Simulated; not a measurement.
# P2I3, PBE with spin-orbit coupling: a self-consistent calculation at fixed positions

Program: an electronic-structure code (development build), plane waves with its own PAW datasets. The cell is a crystal's, with a point defect. It was generated, and needn't be a real material.

## Input

Lengths are in Å, energies in eV and positions fractional. Keys for the starting density, mixing and convergence are left out.

```yaml
crystal:
  lattice:
    - [4.578074, -0.066816, -0.02014]
    - [0.929121, 6.840298, 0.121833]
    - [2.051888, 0.979196, 7.167326]
  atoms:
    - { symbol: P, position: [0.539416, 0.186022, 0.989365] }
    - { symbol: P, position: [0.392797, 0.861431, 0.056155] }
    - { symbol: I, position: [0.394842, 0.213555, 0.707061] }
    - { symbol: I, position: [0.538134, 0.743981, 0.326822] }
    - { symbol: I, position: [0.823407, 0.687622, 0.785545] }
kpoints:
  mp_grid: { grid: [4, 3, 3], shift: [0.0, 0.0, 0.0] }
magnetization:
  noncollinear: true
  spin_orbit: true
scf:
  occupations: { method: fermi_dirac }
hamiltonian:
  pseudopotentials: { kind: paw_fr }
  xc: pbe
basis:
  ecutwfc: 420
```

## Result

- Free energy: -24057.9800 eV per cell, -4811.5960 eV per atom (its zero depends on the PAW datasets)
- Energy extrapolated to zero smearing: -24057.9168 eV per cell
- Valence electrons: 61
- k-points at the start of the run: 19
- Spin: spinor wavefunctions, with every site's spin moment under 0.01 μB

Electrons near each atom are the smooth valence density's integral over a sphere (radii in Å: P 1.39, I 1.40). The spheres may overlap, only waves up to 11 Å⁻¹ are summed, and the values aren't ionic charges.

| Atom | Electrons |
|---|---|
| P 1 | 4.31 |
| P 2 | 4.45 |
| I 3 | 15.11 |
| I 4 | 15.17 |
| I 5 | 15.01 |

Long-wave Fourier components of the smooth valence density, as its integral over the cell times exp(-iG·r), in electrons:

| h k l | d, Å | Re | Im |
|---|---|---|---|
| 0 0 1 | 7.157 | 0.27 | 15.0 |
| 0 1 0 | 6.769 | 1.24 | 13.8 |
| 0 1 1 | 5.356 | 15.8 | -3.12 |
| 0 1 -1 | 4.572 | -11.8 | 1.53 |
| 1 0 0 | 4.400 | -22.2 | 5.68 |
| 1 0 1 | 4.255 | 3.19 | 9.62 |
| 1 1 1 | 3.907 | -19.4 | -15.0 |
| 1 1 0 | 3.823 | -24.1 | -3.36 |
| 0 0 2 | 3.578 | -22.9 | 7.40 |
| 1 -1 0 | 3.568 | 11.9 | -9.50 |
| 0 1 2 | 3.392 | -14.0 | -11.3 |
| 1 0 -1 | 3.388 | 6.21 | -4.33 |
| 0 2 0 | 3.384 | -30.6 | -12.9 |
| 1 -1 1 | 3.359 | 23.2 | 4.03 |

A later search on this cell and these settings reached a state 8.0 meV per atom lower, so the state above isn't the ground state.
